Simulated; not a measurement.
# IrGa, PBE: a self-consistent calculation at fixed positions

Program: an electronic-structure code (development build), plane waves with its own PAW datasets. The cell matches entry 1523837 of the Crystallography Open Database, at 1.008 times its volume per atom.

## Input

Lengths are in Å, energies in eV and positions fractional. Keys for the starting density, mixing and convergence are left out.

```yaml
crystal:
  lattice:
    - [3.011442, 0.0, 0.0]
    - [0.0, 3.011442, 0.0]
    - [0.0, 0.0, 3.011442]
  atoms:
    - { symbol: Ir, position: [0.5, 0.5, 0.5] }
    - { symbol: Ga, position: [0.0, 0.0, 0.0] }
kpoints:
  mp_grid: { grid: [6, 6, 6], shift: [0.0, 0.0, 0.0] }
magnetization:
  spin_polarized: false
scf:
  occupations: { method: fermi_dirac, width: 0.087 }
  lower_state_search: "off"
hamiltonian:
  pseudopotentials: { kind: paw }
  xc: pbe
basis:
  ecutwfc: 420
```

## Result

- Free energy: -15719.0210 eV per cell, -7859.5105 eV per atom (its zero depends on the PAW datasets)
- Energy extrapolated to zero smearing: -15719.0112 eV per cell
- Valence electrons: 30
- k-points at the start of the run: 20
- Spin: not polarised

Electrons near each atom are the smooth valence density's integral over a sphere (radii in Å: Ir 1.40, Ga 1.40). The spheres may overlap, only waves up to 11 Å⁻¹ are summed, and the values aren't ionic charges.

| Atom | Electrons |
|---|---|
| Ir 1 | 16.24 |
| Ga 2 | 12.59 |

Long-wave Fourier components of the smooth valence density, as its integral over the cell times exp(-iG·r), in electrons:

| h k l | d, Å | Re | Im |
|---|---|---|---|
| 0 0 1 | 3.011 | -0.92 | 0.00 |
| 0 1 0 | 3.011 | -0.92 | 0.00 |
| 1 0 0 | 3.011 | -0.92 | 0.00 |
| 0 1 1 | 2.129 | 13.6 | 0.00 |
| 0 1 -1 | 2.129 | 13.6 | 0.00 |
| 1 0 1 | 2.129 | 13.6 | 0.00 |
| 1 0 -1 | 2.129 | 13.6 | 0.00 |
| 1 1 0 | 2.129 | 13.6 | 0.00 |
| 1 -1 0 | 2.129 | 13.6 | 0.00 |
| 1 1 1 | 1.739 | 1.90 | 0.00 |
| 1 1 -1 | 1.739 | 1.90 | 0.00 |
| 1 -1 1 | 1.739 | 1.90 | 0.00 |
| 1 -1 -1 | 1.739 | 1.90 | 0.00 |
| 0 0 2 | 1.506 | 8.28 | 0.00 |

This state isn't known to be the ground state.
